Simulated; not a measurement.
# Sn3CdTb4Pt4, r2SCAN: a self-consistent calculation at fixed positions

Program: an electronic-structure code (development build), plane waves with its own PAW datasets. The cell is a crystal's, with a point defect. It was generated, and needn't be a real material.

## Input

Lengths are in Å, energies in eV and positions fractional. Keys for the starting density, mixing and convergence are left out.

```yaml
crystal:
  lattice:
    - [7.306796, 0.002596, -0.001534]
    - [0.002788, 7.84558, -0.002878]
    - [-0.000951, -0.001662, 4.545072]
  atoms:
    - { symbol: Sn, position: [0.828021, 0.908515, 0.794259] }
    - { symbol: Cd, position: [0.178781, 0.079935, 0.216321] }
    - { symbol: Sn, position: [0.693012, 0.420448, 0.24628] }
    - { symbol: Sn, position: [0.316284, 0.592653, 0.759464] }
    - { symbol: Tb, position: [0.515862, 0.196214, 0.797001] }
    - { symbol: Tb, position: [0.482274, 0.794539, 0.28731] }
    - { symbol: Tb, position: [0.030208, 0.716682, 0.276611] }
    - { symbol: Tb, position: [0.99878, 0.289314, 0.737421] }
    - { symbol: Pt, position: [0.735881, 0.603722, 0.714529] }
    - { symbol: Pt, position: [0.293388, 0.410104, 0.240535] }
    - { symbol: Pt, position: [0.769799, 0.097628, 0.238881] }
    - { symbol: Pt, position: [0.191105, 0.901963, 0.752447] }
kpoints:
  mp_grid: { grid: [3, 3, 4], shift: [0.0, 0.0, 0.5] }
magnetization:
  spin_polarized: false
scf:
  occupations: { method: fermi_dirac }
  lower_state_search: standard
hamiltonian:
  pseudopotentials: { kind: paw }
  xc: r2scan
basis:
  ecutwfc: 500
```

## Result

- Free energy: -116347.6880 eV per cell, -9695.6407 eV per atom (its zero depends on the PAW datasets)
- Energy extrapolated to zero smearing: -116347.3982 eV per cell
- Valence electrons: 210
- k-points at the start of the run: 18
- Spin: not polarised

Electrons near each atom are the smooth valence density's integral over a sphere (radii in Å: Sn 1.40, Cd 1.40, Tb 1.40, Pt 1.40). The spheres may overlap, only waves up to 11 Å⁻¹ are summed, and the values aren't ionic charges.

| Atom | Electrons |
|---|---|
| Sn 1 | 12.62 |
| Cd 2 | 19.05 |
| Sn 3 | 12.50 |
| Sn 4 | 12.53 |
| Tb 5 | 16.80 |
| Tb 6 | 16.81 |
| Tb 7 | 16.87 |
| Tb 8 | 16.76 |
| Pt 9 | 17.15 |
| Pt 10 | 17.08 |
| Pt 11 | 17.18 |
| Pt 12 | 17.25 |

Long-wave Fourier components of the smooth valence density, as its integral over the cell times exp(-iG·r), in electrons:

| h k l | d, Å | Re | Im |
|---|---|---|---|
| 0 1 0 | 7.846 | 7.86 | 0.50 |
| 1 0 0 | 7.307 | 6.46 | -7.11 |
| 1 1 0 | 5.349 | 16.5 | -2.36 |
| 1 -1 0 | 5.345 | 8.73 | -5.97 |
| 0 0 1 | 4.545 | 3.46 | -6.26 |
| 0 1 -1 | 3.934 | 9.60 | -6.79 |
| 0 1 1 | 3.932 | 6.98 | -14.5 |
| 0 2 0 | 3.923 | -7.34 | -6.05 |
| 1 0 -1 | 3.860 | 7.89 | -6.16 |
| 1 0 1 | 3.859 | -11.0 | 0.87 |
| 2 0 0 | 3.653 | -22.4 | -8.64 |
| 1 1 -1 | 3.465 | -2.45 | 12.2 |
| 1 -1 1 | 3.463 | 11.2 | -3.51 |
| 1 -1 -1 | 3.462 | -4.29 | -1.10 |

This state isn't known to be the ground state.
